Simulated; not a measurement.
# Ag4Cd8Au4, r2SCAN: a self-consistent calculation at fixed positions

Program: an electronic-structure code (development build), plane waves with its own PAW datasets. The cell is a slab in vacuum. It was generated, and needn't be a real material.

## Input

Lengths are in Å, energies in eV and positions fractional. Keys for the starting density, mixing and convergence are left out.

```yaml
crystal:
  lattice:
    - [6.51971, 0.0, 0.0]
    - [0.1795, -4.605423, 0.0]
    - [0.0, 0.0, 24.24785806]
  atoms:
    - { symbol: Ag, position: [0.252842, 0.238185, 0.36059992] }
    - { symbol: Ag, position: [0.721132, 0.760478, 0.46510337] }
    - { symbol: Ag, position: [0.253019, 0.234788, 0.55544235] }
    - { symbol: Ag, position: [0.733212, 0.749153, 0.63495067] }
    - { symbol: Cd, position: [0.48893, 0.754263, 0.36733874] }
    - { symbol: Cd, position: [0.975326, 0.267208, 0.44947031] }
    - { symbol: Cd, position: [0.504272, 0.777146, 0.55320271] }
    - { symbol: Cd, position: [0.984046, 0.234568, 0.63483658] }
    - { symbol: Cd, position: [0.983103, 0.721132, 0.36275074] }
    - { symbol: Cd, position: [0.446634, 0.248698, 0.45458128] }
    - { symbol: Cd, position: [0.007517, 0.740969, 0.55123489] }
    - { symbol: Cd, position: [0.507136, 0.256072, 0.64945357] }
    - { symbol: Au, position: [0.739871, 0.215564, 0.35054643] }
    - { symbol: Au, position: [0.243853, 0.764309, 0.44781642] }
    - { symbol: Au, position: [0.758634, 0.294239, 0.54757567] }
    - { symbol: Au, position: [0.225267, 0.740078, 0.64246054] }
kpoints:
  mp_grid: { grid: [3, 4, 1], shift: [0.0, 0.5, 0.0] }
magnetization:
  spin_polarized: false
scf:
  occupations: { method: fermi_dirac, width: 0.0122 }
  lower_state_search: "off"
hamiltonian:
  pseudopotentials: { kind: paw }
  xc: r2scan
efield:
  axis: 3
  dipole_correction: true
  amplitude: -0.088
basis:
  ecutwfc: 500
```

## Result

- Free energy: -149212.1768 eV per cell, -9325.7611 eV per atom (its zero depends on the PAW datasets)
- Energy extrapolated to zero smearing: -149212.1759 eV per cell
- Valence electrons: 312
- k-points at the start of the run: 6
- Spin: not polarised

Electrons near each atom are the smooth valence density's integral over a sphere (radii in Å: Ag 1.40, Cd 1.40, Au 1.40). The spheres may overlap, only waves up to 11 Å⁻¹ are summed, and the values aren't ionic charges.

| Atom | Electrons |
|---|---|
| Ag 1 | 18.13 |
| Ag 2 | 18.22 |
| Ag 3 | 18.24 |
| Ag 4 | 18.22 |
| Cd 5 | 18.90 |
| Cd 6 | 18.84 |
| Cd 7 | 19.02 |
| Cd 8 | 18.93 |
| Cd 9 | 18.80 |
| Cd 10 | 18.95 |
| Cd 11 | 18.97 |
| Cd 12 | 18.75 |
| Au 13 | 17.82 |
| Au 14 | 18.08 |
| Au 15 | 18.04 |
| Au 16 | 17.88 |

Long-wave Fourier components of the smooth valence density, as the integral over the cell of the density times exp(-iG·r), in electrons:

| h k l | d, Å | Re | Im |
|---|---|---|---|
| 0 0 1 | 24.248 | -246 | 3.13 |
| 0 0 2 | 12.124 | 95.0 | -4.69 |
| 0 0 3 | 8.083 | 39.3 | 4.29 |
| 1 0 0 | 6.515 | -1.77 | -0.43 |
| 1 0 1 | 6.292 | -1.56 | 1.08 |
| 1 0 -1 | 6.292 | 3.08 | 0.93 |
| 0 0 4 | 6.062 | -81.5 | -2.78 |
| 1 0 2 | 5.739 | 6.90 | -3.85 |
| 1 0 -2 | 5.739 | -5.46 | 0.86 |
| 1 0 3 | 5.072 | -9.63 | 5.38 |
| 1 0 -3 | 5.072 | 9.80 | -6.06 |
| 0 0 5 | 4.850 | 35.4 | 1.03 |
| 0 1 0 | 4.605 | 1.80 | 0.61 |
| 0 1 1 | 4.524 | -0.95 | -4.61 |

This state isn't known to be the ground state.
